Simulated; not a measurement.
# BiAgCs2Cl5Br, r2SCAN: a self-consistent calculation at fixed positions

Program: an electronic-structure code (development build), plane waves with its own PAW datasets. The cell is a crystal's, with a point defect. It was generated, and needn't be a real material.

## Input

Lengths are in Å, energies in eV and positions fractional. Keys for the starting density, mixing and convergence are left out.

```yaml
crystal:
  lattice:
    - [0.020263, 5.318076, 5.364744]
    - [5.386772, -0.100886, 5.485893]
    - [5.400797, 5.453249, -0.11491]
  atoms:
    - { symbol: Bi, position: [0.994097, 0.004648, 0.994834] }
    - { symbol: Ag, position: [0.494464, 0.496632, 0.490992] }
    - { symbol: Cs, position: [0.72321, 0.758493, 0.751776] }
    - { symbol: Cs, position: [0.252188, 0.266685, 0.221741] }
    - { symbol: Cl, position: [0.742995, 0.769424, 0.253641] }
    - { symbol: Cl, position: [0.244196, 0.243067, 0.746986] }
    - { symbol: Cl, position: [0.235111, 0.743822, 0.771022] }
    - { symbol: Br, position: [0.774354, 0.219718, 0.241274] }
    - { symbol: Cl, position: [0.759839, 0.232933, 0.754268] }
    - { symbol: Cl, position: [0.24857, 0.76245, 0.217335] }
kpoints:
  mp_grid: { grid: [3, 3, 3], shift: [0.5, 0.0, 0.0] }
magnetization:
  spin_polarized: false
scf:
  occupations: { method: fermi_dirac }
  lower_state_search: "off"
hamiltonian:
  pseudopotentials: { kind: paw }
  xc: r2scan
basis:
  ecutwfc: 500
```

## Result

- Free energy: -39611.8287 eV per cell, -3961.1829 eV per atom (its zero depends on the PAW datasets)
- Energy extrapolated to zero smearing: -39611.8287 eV per cell
- Valence electrons: 94
- k-points at the start of the run: 14
- Spin: not polarised

Electrons near each atom are the smooth valence density's integral over a sphere (radii in Å: Bi 1.40, Ag 1.40, Cs 1.40, Cl 1.28, Br 1.40). The spheres may overlap, only waves up to 11 Å⁻¹ are summed, and the values aren't ionic charges.

| Atom | Electrons |
|---|---|
| Bi 1 | 12.76 |
| Ag 2 | 17.81 |
| Cs 3 | 6.67 |
| Cs 4 | 6.67 |
| Cl 5 | 6.22 |
| Cl 6 | 6.23 |
| Cl 7 | 6.25 |
| Br 8 | 6.24 |
| Cl 9 | 6.24 |
| Cl 10 | 6.25 |

Long-wave Fourier components of the smooth valence density, as its integral over the cell times exp(-iG·r), in electrons:

| h k l | d, Å | Re | Im |
|---|---|---|---|
| 0 0 1 | 6.374 | -1.07 | -0.06 |
| 0 1 0 | 6.352 | -1.98 | -0.29 |
| 1 1 1 | 6.199 | -1.82 | -0.98 |
| 1 0 0 | 6.168 | -4.04 | -0.62 |
| 1 1 0 | 5.479 | 27.2 | 1.86 |
| 1 0 1 | 5.432 | 27.3 | -0.67 |
| 0 1 1 | 5.384 | 27.8 | 1.22 |
| 0 1 -1 | 3.944 | 23.6 | -0.16 |
| 1 2 1 | 3.843 | 24.4 | 1.97 |
| 1 0 -1 | 3.837 | 24.2 | -2.00 |
| 1 1 2 | 3.836 | 24.1 | 3.07 |
| 1 -1 0 | 3.812 | 24.3 | 4.43 |
| 2 1 1 | 3.777 | 22.6 | 3.59 |
| 1 1 -1 | 3.336 | -4.37 | -0.69 |

This state isn't known to be the ground state.
